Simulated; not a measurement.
# LaCsNb2O7, a composed functional: a self-consistent calculation at fixed positions

Program: an electronic-structure code (development build), plane waves with its own PAW datasets. The cell is strained, with displaced atoms. It was generated, and needn't be a real material.

## Input

Lengths are in Å, energies in eV and positions fractional. Keys for the starting density, mixing and convergence are left out.

```yaml
crystal:
  lattice:
    - [4.042034, -0.027551, -0.046545]
    - [-0.027551, 4.052331, 0.008647]
    - [-0.132917, 0.024693, 11.527263]
  atoms:
    - { symbol: La, position: [0.989049, 0.005337, 0.998945] }
    - { symbol: Cs, position: [0.990184, 0.993, 0.504421] }
    - { symbol: Nb, position: [0.497066, 0.491448, 0.201787] }
    - { symbol: Nb, position: [0.482008, 0.541387, 0.792591] }
    - { symbol: O, position: [0.012066, 0.511923, 0.160196] }
    - { symbol: O, position: [0.519105, 0.992433, 0.171195] }
    - { symbol: O, position: [0.992791, 0.486561, 0.84398] }
    - { symbol: O, position: [0.533086, 0.976613, 0.841196] }
    - { symbol: O, position: [0.513031, 0.481297, 0.355881] }
    - { symbol: O, position: [0.508176, 0.465408, 0.642248] }
    - { symbol: O, position: [0.489939, 0.508686, 0.997765] }
kpoints:
  mp_grid: { grid: [5, 5, 2], shift: [0.0, 0.0, 0.5] }
magnetization:
  spin_polarized: false
scf:
  occupations: { method: fermi_dirac, width: 0.0103 }
  lower_state_search: "off"
hamiltonian:
  pseudopotentials: { kind: paw }
  xc: { exchange: r2scan, correlation: pbe }
basis:
  ecutwfc: 500
```

## Result

- Free energy: -25070.5717 eV per cell, -2279.1429 eV per atom (its zero depends on the PAW datasets)
- Energy extrapolated to zero smearing: -25070.5717 eV per cell
- Valence electrons: 88
- k-points at the start of the run: 25
- Spin: not polarised

Electrons near each atom are the smooth valence density's integral over a sphere (radii in Å: La 1.40, Cs 1.40, Nb 1.40, O 0.95). The spheres may overlap, only waves up to 11 Å⁻¹ are summed, and the values aren't ionic charges.

| Atom | Electrons |
|---|---|
| La 1 | 7.98 |
| Cs 2 | 6.69 |
| Nb 3 | 11.84 |
| Nb 4 | 11.96 |
| O 5 | 5.76 |
| O 6 | 5.76 |
| O 7 | 5.73 |
| O 8 | 5.79 |
| O 9 | 5.75 |
| O 10 | 5.77 |
| O 11 | 5.67 |

Long-wave Fourier components of the smooth valence density, as the integral over the cell of the density times exp(-iG·r), in electrons:

| h k l | d, Å | Re | Im |
|---|---|---|---|
| 0 0 1 | 11.525 | 19.8 | 0.09 |
| 0 0 2 | 5.762 | -9.92 | -0.18 |
| 0 1 0 | 4.052 | -21.9 | 1.24 |
| 1 0 0 | 4.041 | -22.0 | 1.52 |
| 0 0 3 | 3.842 | -16.9 | 1.83 |
| 1 0 -1 | 3.841 | -1.73 | -0.45 |
| 0 1 1 | 3.828 | -4.45 | 2.06 |
| 0 1 -1 | 3.818 | -0.88 | 1.77 |
| 1 0 1 | 3.786 | -1.78 | 0.13 |
| 1 0 -2 | 3.345 | 19.3 | 0.19 |
| 0 1 2 | 3.321 | 15.3 | -0.64 |
| 0 1 -2 | 3.308 | 18.1 | -1.46 |
| 1 0 2 | 3.273 | 17.3 | 0.23 |
| 0 0 4 | 2.881 | -2.43 | 1.21 |

This state isn't known to be the ground state.
